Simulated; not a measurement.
# Ge6U2, PBE: a self-consistent calculation at fixed positions

Program: an electronic-structure code (development build), plane waves with its own PAW datasets. The cell matches entry 1538061 of the Crystallography Open Database, at 1.018 times its volume per atom.

## Input

Lengths are in Å, energies in eV and positions fractional. Keys for the starting density, mixing and convergence are left out.

```yaml
crystal:
  lattice:
    - [4.23143888, 0.0, 4.23143888]
    - [0.0, 4.23143888, 0.0]
    - [4.23143888, 0.0, -4.23143888]
  atoms:
    - { symbol: Ge, position: [0.25, 0.5, 0.75] }
    - { symbol: Ge, position: [0.75, 0.5, 0.25] }
    - { symbol: Ge, position: [0.0, 0.0, 0.5] }
    - { symbol: Ge, position: [0.5, 0.0, 0.0] }
    - { symbol: Ge, position: [0.25, 0.5, 0.25] }
    - { symbol: Ge, position: [0.75, 0.5, 0.75] }
    - { symbol: U, position: [0.0, 0.0, 0.0], spin: 2.0 }
    - { symbol: U, position: [0.5, 0.0, 0.5], spin: -2.0 }
kpoints:
  mp_grid: { grid: [3, 4, 3], shift: [0.0, 0.0, 0.0] }
magnetization:
  spin_polarized: true
scf:
  occupations: { method: cold, width: 0.1129 }
hamiltonian:
  pseudopotentials: { kind: paw }
  xc: pbe
basis:
  ecutwfc: 420
```

## Result

- Free energy: -53953.4679 eV per cell, -6744.1835 eV per atom (its zero depends on the PAW datasets)
- Energy extrapolated to zero smearing: -53953.4627 eV per cell
- Valence electrons: 112
- k-points at the start of the run: 9
- Spin: collinear
- Total spin moment of the cell: about 0.0 μB

Electrons near each atom are the smooth valence density's integral over a sphere (radii in Å: Ge 1.40, U 1.40). The spheres may overlap, only waves up to 11 Å⁻¹ are summed, and the values aren't ionic charges. The spin moments are the program's own, from other spheres that don't overlap.

| Atom | Electrons | Spin moment, μB |
|---|---|---|
| Ge 1 | 12.94 | 0.00 |
| Ge 2 | 12.94 | 0.00 |
| Ge 3 | 12.94 | 0.00 |
| Ge 4 | 12.94 | 0.00 |
| Ge 5 | 12.94 | 0.00 |
| Ge 6 | 12.94 | 0.00 |
| U 7 | 10.89 | 1.29 |
| U 8 | 10.89 | -1.29 |

Long-wave Fourier components of the smooth valence density, as the integral over the cell of the density times exp(-iG·r), in electrons:

| h k l | d, Å | Re | Im |
|---|---|---|---|
| 0 1 0 | 4.231 | -5.65 | 0.00 |
| 1 0 1 | 4.231 | -5.62 | 0.00 |
| 1 0 -1 | 4.231 | -5.62 | 0.00 |
| 0 0 2 | 2.992 | -8.61 | 0.00 |
| 1 1 1 | 2.992 | -8.62 | 0.00 |
| 1 1 -1 | 2.992 | -8.62 | 0.00 |
| 1 -1 1 | 2.992 | -8.62 | 0.00 |
| 1 -1 -1 | 2.992 | -8.62 | 0.00 |
| 2 0 0 | 2.992 | -8.61 | 0.00 |
| 0 1 2 | 2.443 | 57.9 | 0.00 |
| 0 1 -2 | 2.443 | 57.9 | 0.00 |
| 2 1 0 | 2.443 | 57.9 | 0.00 |
| 2 -1 0 | 2.443 | 57.9 | 0.00 |
| 0 2 0 | 2.116 | 50.4 | 0.00 |

This state isn't known to be the ground state. An open f shell has many self-consistent states, and a run often ends in a higher one.
